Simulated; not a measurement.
# Mg2La2Sb2, r2SCAN: a self-consistent calculation at fixed positions

Program: an electronic-structure code (development build), plane waves with its own PAW datasets. The cell is a known structure type with other elements put in, at an estimated volume. It was generated, and needn't be a real material.

## Input

Lengths are in Å, energies in eV and positions fractional. Keys for the starting density, mixing and convergence are left out.

```yaml
crystal:
  lattice:
    - [4.850665, 0.0, 0.0]
    - [0.0, 4.850665, 0.0]
    - [0.0, 0.0, 7.964556]
  atoms:
    - { symbol: Mg, position: [0.0, 0.0, 0.0] }
    - { symbol: Mg, position: [0.5, 0.5, 0.0] }
    - { symbol: La, position: [0.5, 0.0, 0.63839] }
    - { symbol: La, position: [0.0, 0.5, 0.36161] }
    - { symbol: Sb, position: [0.5, 0.0, 0.22429] }
    - { symbol: Sb, position: [0.0, 0.5, 0.77571] }
kpoints:
  mp_grid: { grid: [4, 4, 3], shift: [0.5, 0.5, 0.0] }
magnetization:
  spin_polarized: false
scf:
  occupations: { method: fermi_dirac }
  lower_state_search: "off"
hamiltonian:
  pseudopotentials: { kind: paw }
  xc: r2scan
basis:
  ecutwfc: 500
```

## Result

- Free energy: -29384.5118 eV per cell, -4897.4186 eV per atom (its zero depends on the PAW datasets)
- Energy extrapolated to zero smearing: -29384.4342 eV per cell
- Valence electrons: 72
- k-points at the start of the run: 6
- Spin: not polarised

Electrons near each atom are the smooth valence density's integral over a sphere (radii in Å: Mg 1.40, La 1.40, Sb 1.40). The spheres may overlap, only waves up to 11 Å⁻¹ are summed, and the values aren't ionic charges.

| Atom | Electrons |
|---|---|
| Mg 1 | 8.81 |
| Mg 2 | 8.81 |
| La 3 | 8.14 |
| La 4 | 8.14 |
| Sb 5 | 13.16 |
| Sb 6 | 13.16 |

Long-wave Fourier components of the smooth valence density, as its integral over the cell times exp(-iG·r), in electrons:

| h k l | d, Å | Re | Im |
|---|---|---|---|
| 0 0 1 | 7.965 | 11.0 | 0.00 |
| 0 1 1 | 4.143 | 0.00 | -12.7 |
| 0 1 -1 | 4.143 | 0.00 | 12.7 |
| 1 0 1 | 4.143 | 0.00 | 12.7 |
| 1 0 -1 | 4.143 | 0.00 | -12.7 |
| 0 0 2 | 3.982 | -6.58 | 0.00 |
| 1 1 0 | 3.430 | -14.4 | 0.00 |
| 1 -1 0 | 3.430 | -14.4 | 0.00 |
| 1 1 1 | 3.150 | 16.8 | 0.00 |
| 1 1 -1 | 3.150 | 16.8 | 0.00 |
| 1 -1 1 | 3.150 | 16.8 | 0.00 |
| 1 -1 -1 | 3.150 | 16.8 | 0.00 |
| 0 1 2 | 3.078 | 0.00 | -13.8 |
| 0 1 -2 | 3.078 | 0.00 | 13.8 |

This state isn't known to be the ground state.
